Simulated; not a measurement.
# Co2Rb4, PBE with spin-orbit coupling: a self-consistent calculation at fixed positions

Program: an electronic-structure code (development build), plane waves with its own PAW datasets. The cell is a known structure type with other elements put in, at an estimated volume. It was generated, and needn't be a real material.

## Input

Lengths are in Å, energies in eV and positions fractional. Keys for the starting density, mixing and convergence are left out.

```yaml
crystal:
  lattice:
    - [2.06322047, 3.57360794, 0.0]
    - [6.18966341, -3.57360794, 0.0]
    - [0.0, 0.0, 6.76498441]
  atoms:
    - { symbol: Co, position: [0.0, 0.0, 0.0], spin: 3, spin_axis: [0.5, 0.86603, 0.0] }
    - { symbol: Co, position: [0.5, 0.5, 0.0], spin: 3, spin_axis: [0.5, 0.86603, 0.0] }
    - { symbol: Rb, position: [0.0, 0.33333, 0.25] }
    - { symbol: Rb, position: [0.5, 0.83333, 0.25] }
    - { symbol: Rb, position: [0.0, 0.66667, 0.75] }
    - { symbol: Rb, position: [0.5, 0.16667, 0.75] }
kpoints:
  mp_grid: { grid: [4, 3, 3], shift: [0.5, 0.5, 0.5] }
magnetization:
  noncollinear: true
  spin_orbit: true
scf:
  occupations: { method: gaussian, width: 0.0348 }
hamiltonian:
  pseudopotentials: { kind: paw_fr }
  xc: pbe
basis:
  ecutwfc: 420
```

## Result

- Free energy: -23315.7827 eV per cell, -3885.9638 eV per atom (its zero depends on the PAW datasets)
- Energy extrapolated to zero smearing: -23315.7800 eV per cell
- Valence electrons: 70
- k-points at the start of the run: 18
- Spin: spinor wavefunctions
- Total spin moment of the cell: about (1.4, 2.5, 0.0) μB

Electrons near each atom are the smooth valence density's integral over a sphere (radii in Å: Co 1.39, Rb 1.40). The spheres may overlap, only waves up to 11 Å⁻¹ are summed, and the values aren't ionic charges. The spin moments are the program's own, under a smooth weight round each atom that overlaps its neighbours', so an atom can show some of a neighbour's spin and they needn't add up to the total.

| Atom | Electrons | Spin moment (x, y, z), μB |
|---|---|---|
| Co 1 | 16.25 | 0.80, 1.39, 0.00 |
| Co 2 | 16.25 | 0.80, 1.39, 0.00 |
| Rb 3 | 7.55 | 0.00, -0.01, 0.00 |
| Rb 4 | 7.55 | 0.00, -0.01, 0.00 |
| Rb 5 | 7.55 | 0.00, -0.01, 0.00 |
| Rb 6 | 7.55 | 0.00, -0.01, 0.00 |

Long-wave Fourier components of the smooth valence density, as its integral over the cell times exp(-iG·r), in electrons:

| h k l | d, Å | Re | Im |
|---|---|---|---|
| 0 0 1 | 6.765 | 32.2 | 0.00 |
| 1 -1 0 | 3.574 | 17.3 | 0.00 |
| 0 2 0 | 3.574 | 17.3 | 0.00 |
| 1 1 0 | 3.574 | 17.3 | 0.00 |
| 0 0 2 | 3.382 | 7.51 | 0.00 |
| 1 -1 1 | 3.160 | 41.2 | 0.00 |
| 1 -1 -1 | 3.160 | 10.6 | 0.00 |
| 0 2 1 | 3.160 | 41.2 | 0.00 |
| 0 2 -1 | 3.160 | 10.6 | 0.00 |
| 1 1 1 | 3.160 | 10.6 | 0.00 |
| 1 1 -1 | 3.160 | 41.2 | 0.00 |
| 1 -1 2 | 2.457 | 28.2 | 0.00 |
| 1 -1 -2 | 2.457 | 28.6 | 0.00 |
| 0 2 2 | 2.457 | 28.2 | 0.00 |

This state isn't known to be the ground state.
